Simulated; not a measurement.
# Br3Ho4O9, a composed functional: a self-consistent calculation at fixed positions

Program: an electronic-structure code (development build), plane waves with its own PAW datasets. The cell is a known structure type with other elements put in, then strained and with its atoms displaced. It was generated, and needn't be a real material.

## Input

Lengths are in Å, energies in eV and positions fractional. Keys for the starting density, mixing and convergence are left out.

```yaml
crystal:
  lattice:
    - [3.042584, 5.234946, -0.023172]
    - [-2.956157, 5.185047, 0.034626]
    - [-0.108193, -3.464244, 8.22416]
  atoms:
    - { symbol: Br, position: [0.000866, 0.964049, 0.977847] }
    - { symbol: Br, position: [0.151388, 0.157703, 0.492085] }
    - { symbol: Br, position: [0.567413, 0.560525, 0.723369] }
    - { symbol: Ho, position: [0.425458, 0.425785, 0.297976] }
    - { symbol: Ho, position: [0.853503, 0.886165, 0.573525] }
    - { symbol: Ho, position: [0.759782, 0.710116, 0.222083] }
    - { symbol: Ho, position: [0.308441, 0.269912, 0.903974] }
    - { symbol: O, position: [0.139413, 0.020701, 0.738079] }
    - { symbol: O, position: [0.565088, 0.150185, 0.743012] }
    - { symbol: O, position: [0.024095, 0.583033, 0.752544] }
    - { symbol: O, position: [0.130666, 0.583392, 0.410837] }
    - { symbol: O, position: [0.707051, 0.128365, 0.407366] }
    - { symbol: O, position: [0.5927, 0.71081, 0.418647] }
    - { symbol: O, position: [0.021901, 0.447115, 0.092736] }
    - { symbol: O, position: [0.629668, 0.02433, 0.09391] }
    - { symbol: O, position: [0.435336, 0.614324, 0.088203] }
kpoints:
  mp_grid: { grid: [4, 4, 3], shift: [0.0, 0.5, 0.5] }
magnetization:
  spin_polarized: false
scf:
  occupations: { method: cold, width: 0.1735 }
  lower_state_search: "off"
hamiltonian:
  pseudopotentials: { kind: paw }
  xc:
    exchange: { pbe: { weight: 1.0, kappa: 1.277, mu: 0.1986 } }
    correlation: { pbe: { weight: 1.0, beta: 0.047 } }
basis:
  ecutwfc: 420
```

## Result

- Free energy: -58698.3923 eV per cell, -3668.6495 eV per atom (its zero depends on the PAW datasets)
- Energy extrapolated to zero smearing: -58698.4417 eV per cell
- Valence electrons: 159
- k-points at the start of the run: 24
- Spin: not polarised

Electrons near each atom are the smooth valence density's integral over a sphere (radii in Å: Br 1.40, Ho 1.40, O 0.95). The spheres may overlap, only waves up to 11 Å⁻¹ are summed, and the values aren't ionic charges.

| Atom | Electrons |
|---|---|
| Br 1 | 5.72 |
| Br 2 | 5.80 |
| Br 3 | 5.79 |
| Ho 4 | 19.35 |
| Ho 5 | 19.25 |
| Ho 6 | 19.40 |
| Ho 7 | 19.07 |
| O 8 | 5.52 |
| O 9 | 5.46 |
| O 10 | 5.41 |
| O 11 | 5.67 |
| O 12 | 5.70 |
| O 13 | 5.59 |
| O 14 | 5.60 |
| O 15 | 5.54 |
| O 16 | 5.51 |

Long-wave Fourier components of the smooth valence density, as its integral over the cell times exp(-iG·r), in electrons:

| h k l | d, Å | Re | Im |
|---|---|---|---|
| 0 0 1 | 8.227 | -5.71 | -12.6 |
| 1 0 0 | 5.105 | -8.69 | 7.66 |
| 1 1 -1 | 5.095 | -15.0 | -10.9 |
| 0 1 0 | 5.070 | -8.35 | 4.74 |
| 1 0 -1 | 4.847 | -23.7 | -36.4 |
| 1 1 0 | 4.803 | -22.5 | 39.2 |
| 0 1 -1 | 4.731 | -24.7 | -42.5 |
| 0 0 2 | 4.113 | -10.6 | 4.60 |
| 0 1 1 | 3.994 | 6.95 | 9.05 |
| 1 1 -2 | 3.976 | 8.56 | 1.43 |
| 1 0 1 | 3.962 | 7.68 | -1.34 |
| 1 0 -2 | 3.620 | -13.1 | 10.7 |
| 1 1 1 | 3.587 | -12.9 | -8.50 |
| 0 1 -2 | 3.536 | -5.21 | 8.39 |

This state isn't known to be the ground state.
